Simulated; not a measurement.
# Hf2Ru, r2SCAN: a self-consistent calculation at fixed positions

Program: an electronic-structure code (development build), plane waves with its own PAW datasets. The cell is a known structure type with other elements put in, then strained and with its atoms displaced. It was generated, and needn't be a real material.

## Input

Lengths are in Å, energies in eV and positions fractional. Keys for the starting density, mixing and convergence are left out.

```yaml
crystal:
  lattice:
    - [-0.016373, 3.231017, 0.069869]
    - [3.249675, -0.016373, -0.030772]
    - [1.671919, 1.481833, -5.819327]
  atoms:
    - { symbol: Hf, position: [0.33296, 0.34894, 0.302234] }
    - { symbol: Hf, position: [0.62923, 0.651234, 0.678748] }
    - { symbol: Ru, position: [0.006506, 0.011677, 0.001486] }
kpoints:
  mp_grid: { grid: [6, 6, 3], shift: [0.5, 0.0, 0.0] }
magnetization:
  spin_polarized: false
scf:
  occupations: { method: fermi_dirac }
  lower_state_search: "off"
hamiltonian:
  pseudopotentials: { kind: paw }
  xc: r2scan
basis:
  ecutwfc: 500
```

## Result

- Free energy: -37357.7711 eV per cell, -12452.5904 eV per atom (its zero depends on the PAW datasets)
- Energy extrapolated to zero smearing: -37357.7166 eV per cell
- Valence electrons: 68
- k-points at the start of the run: 54
- Spin: not polarised

Electrons near each atom are the smooth valence density's integral over a sphere (radii in Å: Hf 1.40, Ru 1.40). The spheres may overlap, only waves up to 11 Å⁻¹ are summed, and the values aren't ionic charges.

| Atom | Electrons |
|---|---|
| Hf 1 | 23.96 |
| Hf 2 | 23.90 |
| Ru 3 | 15.08 |

Long-wave Fourier components of the smooth valence density, as its integral over the cell times exp(-iG·r), in electrons:

| h k l | d, Å | Re | Im |
|---|---|---|---|
| 0 0 1 | 5.834 | -3.48 | -1.18 |
| 1 0 0 | 3.147 | -11.1 | -2.98 |
| 0 1 1 | 3.145 | -8.97 | -1.96 |
| 0 1 0 | 3.115 | -10.7 | -0.74 |
| 1 0 1 | 3.078 | -8.06 | -3.75 |
| 0 0 2 | 2.917 | -14.7 | -3.09 |
| 1 0 -1 | 2.538 | 37.7 | 1.49 |
| 0 1 2 | 2.517 | 37.7 | 2.82 |
| 0 1 -1 | 2.471 | 36.9 | -2.25 |
| 1 0 2 | 2.433 | 36.0 | 6.43 |
| 1 -1 0 | 2.301 | 35.0 | 3.57 |
| 1 1 1 | 2.279 | 34.2 | 4.03 |
| 1 -1 -1 | 2.173 | -2.98 | -0.28 |
| 1 1 0 | 2.136 | -1.53 | -1.64 |

This state isn't known to be the ground state.
